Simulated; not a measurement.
# Sb2Li6, r2SCAN: a self-consistent calculation at fixed positions

Program: an electronic-structure code (development build), plane waves with its own PAW datasets. The cell is disordered. It was generated, and needn't be a real material.

## Input

Lengths are in Å, energies in eV and positions fractional. Keys for the starting density, mixing and convergence are left out.

```yaml
crystal:
  lattice:
    - [4.690854, 0.507744, -0.768572]
    - [-0.678063, 5.924062, 0.382213]
    - [1.227732, -0.527175, 5.539349]
  atoms:
    - { symbol: Sb, position: [0.454853, 0.731315, 0.529699] }
    - { symbol: Sb, position: [0.665648, 0.290289, 0.588124] }
    - { symbol: Li, position: [0.17892, 0.139939, 0.365455] }
    - { symbol: Li, position: [0.151925, 0.305845, 0.846674] }
    - { symbol: Li, position: [0.689627, 0.073661, 0.138616] }
    - { symbol: Li, position: [0.98185, 0.550891, 0.269718] }
    - { symbol: Li, position: [0.946737, 0.884579, 0.739754] }
    - { symbol: Li, position: [0.500755, 0.622804, 0.04444] }
kpoints:
  mp_grid: { grid: [4, 3, 3], shift: [0.5, 0.5, 0.5] }
magnetization:
  spin_polarized: false
scf:
  occupations: { method: fermi_dirac }
  lower_state_search: "off"
hamiltonian:
  pseudopotentials: { kind: paw }
  xc: r2scan
basis:
  ecutwfc: 500
```

## Result

- Free energy: -14231.2128 eV per cell, -1778.9016 eV per atom (its zero depends on the PAW datasets)
- Energy extrapolated to zero smearing: -14231.1728 eV per cell
- Valence electrons: 48
- k-points at the start of the run: 18
- Spin: not polarised

Electrons near each atom are the smooth valence density's integral over a sphere (radii in Å: Sb 1.40, Li 1.40). The spheres may overlap, only waves up to 11 Å⁻¹ are summed, and the values aren't ionic charges.

| Atom | Electrons |
|---|---|
| Sb 1 | 13.14 |
| Sb 2 | 13.18 |
| Li 3 | 2.64 |
| Li 4 | 2.63 |
| Li 5 | 2.53 |
| Li 6 | 2.61 |
| Li 7 | 2.60 |
| Li 8 | 2.54 |

Long-wave Fourier components of the smooth valence density, as its integral over the cell times exp(-iG·r), in electrons:

| h k l | d, Å | Re | Im |
|---|---|---|---|
| 0 1 0 | 5.966 | -4.06 | -0.92 |
| 0 0 1 | 5.684 | -20.0 | 6.62 |
| 1 0 0 | 4.775 | -13.7 | 6.11 |
| 0 1 -1 | 4.229 | -0.73 | -0.39 |
| 0 1 1 | 4.010 | 5.08 | -1.82 |
| 1 -1 0 | 3.753 | -6.11 | 5.31 |
| 1 0 1 | 3.739 | 8.49 | -6.75 |
| 1 1 0 | 3.703 | 11.8 | -6.32 |
| 1 0 -1 | 3.579 | 14.5 | -0.10 |
| 1 -1 1 | 3.236 | 8.64 | -0.30 |
| 1 1 1 | 3.105 | -10.7 | 13.3 |
| 1 1 -1 | 3.101 | -9.05 | 0.14 |
| 1 -1 -1 | 3.038 | 5.44 | 0.09 |
| 0 2 0 | 2.983 | -15.6 | -0.86 |

This state isn't known to be the ground state.
